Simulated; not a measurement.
# Mg2Si2CeTl3Br3, a composed functional: a self-consistent calculation at fixed positions

Program: an electronic-structure code (development build), plane waves with its own PAW datasets. The cell is a stack of two films. It was generated, and needn't be a real material.

## Input

Lengths are in Å, energies in eV and positions fractional. Keys for the starting density, mixing and convergence are left out.

```yaml
crystal:
  lattice:
    - [3.963409, -0.017479, 0.008014]
    - [-0.024196, 5.614928, -0.09948]
    - [0.024979, -0.224008, 13.039912]
  atoms:
    - { symbol: Mg, position: [0.508259, 0.496263, 0.264088] }
    - { symbol: Mg, position: [0.014536, 0.499325, 0.089032] }
    - { symbol: Si, position: [0.523336, 0.234975, 0.101584] }
    - { symbol: Si, position: [0.528536, 0.746218, 0.085285] }
    - { symbol: Ce, position: [0.982022, 0.009637, 0.256594] }
    - { symbol: Tl, position: [0.95249, 0.649506, 0.461786] }
    - { symbol: Tl, position: [0.95355, 0.154761, 0.661793] }
    - { symbol: Tl, position: [0.94835, 0.64635, 0.859114] }
    - { symbol: Br, position: [0.431889, 0.135256, 0.450229] }
    - { symbol: Br, position: [0.430214, 0.621911, 0.672218] }
    - { symbol: Br, position: [0.443047, 0.125918, 0.87618] }
kpoints:
  mp_grid: { grid: [5, 3, 2], shift: [0.5, 0.0, 0.5] }
magnetization:
  spin_polarized: true
scf:
  occupations: { method: fermi_dirac }
hamiltonian:
  pseudopotentials: { kind: paw }
  xc: { exchange: { rpw86: 0.52, b88: 0.48 }, correlation: pbesol }
basis:
  ecutwfc: 420
```

## Result

- Free energy: -54799.0488 eV per cell, -4981.7317 eV per atom (its zero depends on the PAW datasets)
- Energy extrapolated to zero smearing: -54798.8885 eV per cell
- Valence electrons: 100
- k-points at the start of the run: 15
- Spin: collinear
- Total spin moment of the cell: about 1.0 μB

Electrons near each atom are the smooth valence density's integral over a sphere (radii in Å: Mg 1.40, Si 1.40, Ce 1.40, Tl 1.40, Br 1.40). The spheres may overlap, only waves up to 11 Å⁻¹ are summed, and the values aren't ionic charges. The spin moments are the program's own, from other spheres that don't overlap.

| Atom | Electrons | Spin moment, μB |
|---|---|---|
| Mg 1 | 9.04 | 0.00 |
| Mg 2 | 9.38 | 0.00 |
| Si 3 | 3.30 | 0.00 |
| Si 4 | 3.26 | 0.00 |
| Ce 5 | 9.32 | 0.84 |
| Tl 6 | 11.22 | 0.01 |
| Tl 7 | 11.14 | 0.00 |
| Tl 8 | 11.18 | 0.00 |
| Br 9 | 6.07 | 0.00 |
| Br 10 | 6.06 | 0.00 |
| Br 11 | 6.02 | 0.00 |

Long-wave Fourier components of the smooth valence density, as its integral over the cell times exp(-iG·r), in electrons:

| h k l | d, Å | Re | Im |
|---|---|---|---|
| 0 0 1 | 13.034 | -2.27 | -4.46 |
| 0 0 2 | 6.517 | -7.85 | -1.10 |
| 0 1 0 | 5.612 | -11.8 | 3.32 |
| 0 1 -1 | 5.221 | -6.76 | -3.38 |
| 0 1 1 | 5.091 | -6.50 | 5.57 |
| 0 0 3 | 4.345 | -6.21 | 0.98 |
| 0 1 -2 | 4.328 | 5.31 | 3.62 |
| 0 1 2 | 4.181 | -13.8 | 6.44 |
| 1 0 0 | 3.963 | 16.1 | 3.94 |
| 1 0 1 | 3.796 | -1.01 | 5.01 |
| 1 0 -1 | 3.788 | -0.05 | -6.52 |
| 0 1 -3 | 3.495 | 3.45 | -17.8 |
| 1 0 2 | 3.392 | 4.20 | -4.33 |
| 1 0 -2 | 3.381 | 5.98 | 2.47 |

This state isn't known to be the ground state. An open f shell has many self-consistent states, and a run often ends in a higher one.
